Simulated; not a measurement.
# Sr7Te2Ni2, r2SCAN: a self-consistent calculation at fixed positions

Program: an electronic-structure code (development build), plane waves with its own PAW datasets. The cell is a known structure type with other elements put in, at an estimated volume. It was generated, and needn't be a real material.

## Input

Lengths are in Å, energies in eV and positions fractional. Keys for the starting density, mixing and convergence are left out.

```yaml
crystal:
  lattice:
    - [0.0, 4.103874, 0.0]
    - [8.204646, -2.051937, 5.046031]
    - [8.204646, 2.051937, -5.046031]
  atoms:
    - { symbol: Sr, position: [0.3195, 0.8195, 0.1805] }
    - { symbol: Sr, position: [0.94043, 0.12545, 0.24459] }
    - { symbol: Sr, position: [0.94043, 0.75541, 0.87455] }
    - { symbol: Sr, position: [0.58675, 0.73215, 0.55865] }
    - { symbol: Sr, position: [0.58675, 0.44135, 0.26785] }
    - { symbol: Sr, position: [0.73555, 0.10356, 0.63246] }
    - { symbol: Sr, position: [0.73555, 0.36754, 0.89644] }
    - { symbol: Te, position: [0.0836, 0.0836, 0.9164] }
    - { symbol: Te, position: [0.9824, 0.4824, 0.5176] }
    - { symbol: Ni, position: [0.2472, 0.985, 0.4906] }
    - { symbol: Ni, position: [0.2472, 0.5094, 0.015] }
kpoints:
  mp_grid: { grid: [5, 2, 2], shift: [0.5, 0.0, 0.0] }
magnetization:
  spin_polarized: false
scf:
  occupations: { method: fermi_dirac }
  lower_state_search: "off"
hamiltonian:
  pseudopotentials: { kind: paw }
  xc: r2scan
basis:
  ecutwfc: 500
```

## Result

- Free energy: -50571.5159 eV per cell, -4597.4105 eV per atom (its zero depends on the PAW datasets)
- Energy extrapolated to zero smearing: -50571.3922 eV per cell
- Valence electrons: 138
- k-points at the start of the run: 9
- Spin: not polarised

Electrons near each atom are the smooth valence density's integral over a sphere (radii in Å: Sr 1.40, Te 1.40, Ni 1.38). The spheres may overlap, only waves up to 11 Å⁻¹ are summed, and the values aren't ionic charges.

| Atom | Electrons |
|---|---|
| Sr 1 | 8.02 |
| Sr 2 | 8.11 |
| Sr 3 | 8.11 |
| Sr 4 | 8.08 |
| Sr 5 | 8.08 |
| Sr 6 | 8.09 |
| Sr 7 | 8.09 |
| Te 8 | 14.27 |
| Te 9 | 14.28 |
| Ni 10 | 17.47 |
| Ni 11 | 17.47 |

Long-wave Fourier components of the smooth valence density, as its integral over the cell times exp(-iG·r), in electrons:

| h k l | d, Å | Re | Im |
|---|---|---|---|
| 0 0 1 | 8.596 | 0.11 | 2.15 |
| 0 1 0 | 8.596 | 0.11 | -2.15 |
| 0 1 1 | 8.205 | -14.0 | 0.00 |
| 0 1 -1 | 5.046 | -15.0 | -9.67 |
| 0 1 2 | 4.809 | -0.86 | 9.42 |
| 0 2 1 | 4.809 | -0.86 | -9.42 |
| 0 0 2 | 4.298 | 38.0 | 4.72 |
| 0 2 0 | 4.298 | 38.0 | -4.72 |
| 0 2 2 | 4.102 | 35.7 | 0.00 |
| 1 0 1 | 3.981 | -4.30 | 0.00 |
| 1 -1 0 | 3.981 | -4.30 | 0.00 |
| 1 0 0 | 3.802 | 18.9 | -18.1 |
| 1 -1 1 | 3.802 | 18.9 | 18.1 |
| 1 0 2 | 3.449 | 12.6 | -14.9 |

This state isn't known to be the ground state.
